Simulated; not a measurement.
# O12Cu2Cr4, PBE +U: a self-consistent calculation at fixed positions

Program: an electronic-structure code (development build), plane waves with its own PAW datasets. The cell is a known structure type with other elements put in, at an estimated volume. It was generated, and needn't be a real material.

## Input

Lengths are in Å, energies in eV and positions fractional. Keys for the starting density, mixing and convergence are left out.

```yaml
crystal:
  lattice:
    - [4.41919137, 1.68476139, 0.0]
    - [6.88848973, -1.68476039, -6.11173406]
    - [2.46929836, 3.36952178, -6.11173406]
  atoms:
    - { symbol: O, position: [0.17785, 0.43415, 0.12815] }
    - { symbol: O, position: [0.67785, 0.93415, 0.62815] }
    - { symbol: O, position: [0.32215, 0.06585, 0.37185] }
    - { symbol: O, position: [0.82215, 0.56585, 0.87185] }
    - { symbol: Cu, position: [0.0, 0.0, 0.0] }
    - { symbol: Cu, position: [0.5, 0.5, 0.5] }
    - { symbol: Cr, position: [0.10185, 0.27415, 0.08615] }
    - { symbol: Cr, position: [0.60185, 0.77415, 0.58615] }
    - { symbol: Cr, position: [0.39815, 0.22585, 0.41385] }
    - { symbol: Cr, position: [0.89815, 0.72585, 0.91385] }
    - { symbol: O, position: [0.43325, 0.22875, 0.89775] }
    - { symbol: O, position: [0.93325, 0.72875, 0.39775] }
    - { symbol: O, position: [0.06675, 0.27125, 0.60225] }
    - { symbol: O, position: [0.56675, 0.77125, 0.10225] }
    - { symbol: O, position: [0.3893, 0.6647, 0.6377] }
    - { symbol: O, position: [0.8893, 0.1647, 0.1377] }
    - { symbol: O, position: [0.1107, 0.8353, 0.8623] }
    - { symbol: O, position: [0.6107, 0.3353, 0.3623] }
kpoints:
  mp_grid: { grid: [5, 3, 4], shift: [0.0, 0.5, 0.5] }
magnetization:
  spin_polarized: true
scf:
  occupations: { method: fermi_dirac }
hamiltonian:
  pseudopotentials: { kind: paw }
  xc: pbe
  hubbard:
    projectors: all-electron-ortho-atomic
    sites:
      - { species: Cr, l: d, u: 5.62, j: 0.54 }
      - { species: Cu, l: d, u: 6.75, j: 0.4 }
basis:
  ecutwfc: 420
```

## Result

- Free energy: -33539.6526 eV per cell, -1863.3140 eV per atom (its zero depends on the PAW datasets)
- Energy extrapolated to zero smearing: -33539.5946 eV per cell
- Valence electrons: 166
- k-points at the start of the run: 30
- Spin: collinear
- Total spin moment of the cell: about 2.0 μB

Electrons near each atom are the smooth valence density's integral over a sphere (radii in Å: O 0.95, Cu 1.40, Cr 1.40). The spheres may overlap, only waves up to 11 Å⁻¹ are summed, and the values aren't ionic charges. The spin moments are the program's own, from other spheres that don't overlap.

| Atom | Electrons | Spin moment, μB |
|---|---|---|
| O 1 | 5.89 | -0.10 |
| O 2 | 5.89 | -0.10 |
| O 3 | 5.89 | -0.10 |
| O 4 | 5.89 | -0.10 |
| Cu 5 | 18.48 | -0.23 |
| Cu 6 | 18.48 | -0.23 |
| Cr 7 | 16.75 | 0.79 |
| Cr 8 | 16.75 | 0.79 |
| Cr 9 | 16.75 | 0.79 |
| Cr 10 | 16.75 | 0.79 |
| O 11 | 5.75 | -0.16 |
| O 12 | 5.75 | -0.16 |
| O 13 | 5.75 | -0.16 |
| O 14 | 5.75 | -0.16 |
| O 15 | 5.77 | -0.16 |
| O 16 | 5.77 | -0.16 |
| O 17 | 5.77 | -0.16 |
| O 18 | 5.77 | -0.16 |

Long-wave Fourier components of the smooth valence density, as its integral over the cell times exp(-iG·r), in electrons:

| h k l | d, Å | Re | Im |
|---|---|---|---|
| 0 1 1 | 6.112 | -8.51 | 0.00 |
| 1 2 1 | 4.210 | 30.4 | 0.00 |
| 1 1 0 | 4.097 | -5.41 | 0.00 |
| 1 0 1 | 3.116 | 46.6 | 0.00 |
| 0 1 -1 | 3.116 | 46.6 | 0.00 |
| 1 3 2 | 3.060 | 64.1 | 0.00 |
| 0 2 2 | 3.056 | 20.6 | 0.00 |
| 1 1 2 | 2.952 | -19.0 | 0.00 |
| 0 2 0 | 2.952 | -19.0 | 0.00 |
| 1 0 -1 | 2.933 | 64.7 | 0.00 |
| 1 -1 0 | 2.629 | 44.6 | 0.00 |
| 0 0 2 | 2.629 | 44.6 | 0.00 |
| 0 3 1 | 2.356 | 15.7 | 0.00 |
| 1 2 3 | 2.356 | 15.7 | 0.00 |

This state isn't known to be the ground state.
